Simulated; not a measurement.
# ReScO6H3, r2SCAN: a self-consistent calculation at fixed positions

Program: an electronic-structure code (development build), plane waves with its own PAW datasets. The cell is a known structure type with other elements put in, then strained and with its atoms displaced. It was generated, and needn't be a real material.

## Input

Lengths are in Å, energies in eV and positions fractional. Keys for the starting density, mixing and convergence are left out.

```yaml
crystal:
  lattice:
    - [4.429394, -0.077581, -0.035714]
    - [2.07872, 4.276375, 0.004728]
    - [1.141502, 1.781328, 4.646681]
  atoms:
    - { symbol: Re, position: [0.993349, 0.01992, 0.989009] }
    - { symbol: Sc, position: [0.517126, 0.52796, 0.467805] }
    - { symbol: O, position: [0.770969, 0.44837, 0.749322] }
    - { symbol: O, position: [0.541857, 0.869742, 0.324982] }
    - { symbol: O, position: [0.510031, 0.110871, 0.684484] }
    - { symbol: H, position: [0.706514, 0.124212, 0.701276] }
    - { symbol: O, position: [0.26453, 0.583493, 0.241623] }
    - { symbol: O, position: [0.858529, 0.337187, 0.293755] }
    - { symbol: H, position: [0.934754, 0.270402, 0.452504] }
    - { symbol: O, position: [0.171412, 0.674799, 0.70786] }
    - { symbol: H, position: [0.221013, 0.530795, 0.884777] }
kpoints:
  mp_grid: { grid: [5, 5, 4], shift: [0.0, 0.0, 0.0] }
magnetization:
  spin_polarized: false
scf:
  occupations: { method: cold, width: 0.2215 }
  lower_state_search: "off"
hamiltonian:
  pseudopotentials: { kind: paw }
  xc: r2scan
basis:
  ecutwfc: 500
```

## Result

- Free energy: -16463.1142 eV per cell, -1496.6467 eV per atom (its zero depends on the PAW datasets)
- Energy extrapolated to zero smearing: -16463.1112 eV per cell
- Valence electrons: 65
- k-points at the start of the run: 51
- Spin: not polarised

Electrons near each atom are the smooth valence density's integral over a sphere (radii in Å: Re 1.40, Sc 1.40, O 0.95, H 0.66). The spheres may overlap, only waves up to 11 Å⁻¹ are summed, and the values aren't ionic charges.

| Atom | Electrons |
|---|---|
| Re 1 | 13.54 |
| Sc 2 | 14.90 |
| O 3 | 5.79 |
| O 4 | 5.87 |
| O 5 | 5.91 |
| H 6 | 1.30 |
| O 7 | 5.89 |
| O 8 | 6.17 |
| H 9 | 1.57 |
| O 10 | 5.99 |
| H 11 | 1.33 |

Long-wave Fourier components of the smooth valence density, as its integral over the cell times exp(-iG·r), in electrons:

| h k l | d, Å | Re | Im |
|---|---|---|---|
| 0 0 1 | 4.647 | -4.84 | 0.13 |
| 0 1 0 | 4.014 | -4.75 | 0.73 |
| 1 0 0 | 4.014 | -1.39 | 2.68 |
| 0 1 1 | 3.801 | 16.8 | 0.74 |
| 1 1 0 | 3.592 | 17.3 | -2.81 |
| 1 1 1 | 3.538 | -2.17 | 1.45 |
| 1 0 1 | 3.106 | 16.0 | -0.27 |
| 1 0 -1 | 2.974 | 17.1 | -3.56 |
| 0 1 -1 | 2.603 | 8.54 | -3.39 |
| 1 1 -1 | 2.442 | 7.89 | 2.34 |
| 0 1 2 | 2.433 | 7.01 | -2.46 |
| 1 -1 0 | 2.420 | -5.09 | 3.96 |
| 1 1 2 | 2.391 | 16.3 | -0.47 |
| 1 2 1 | 2.355 | 2.54 | -0.39 |

This state isn't known to be the ground state.
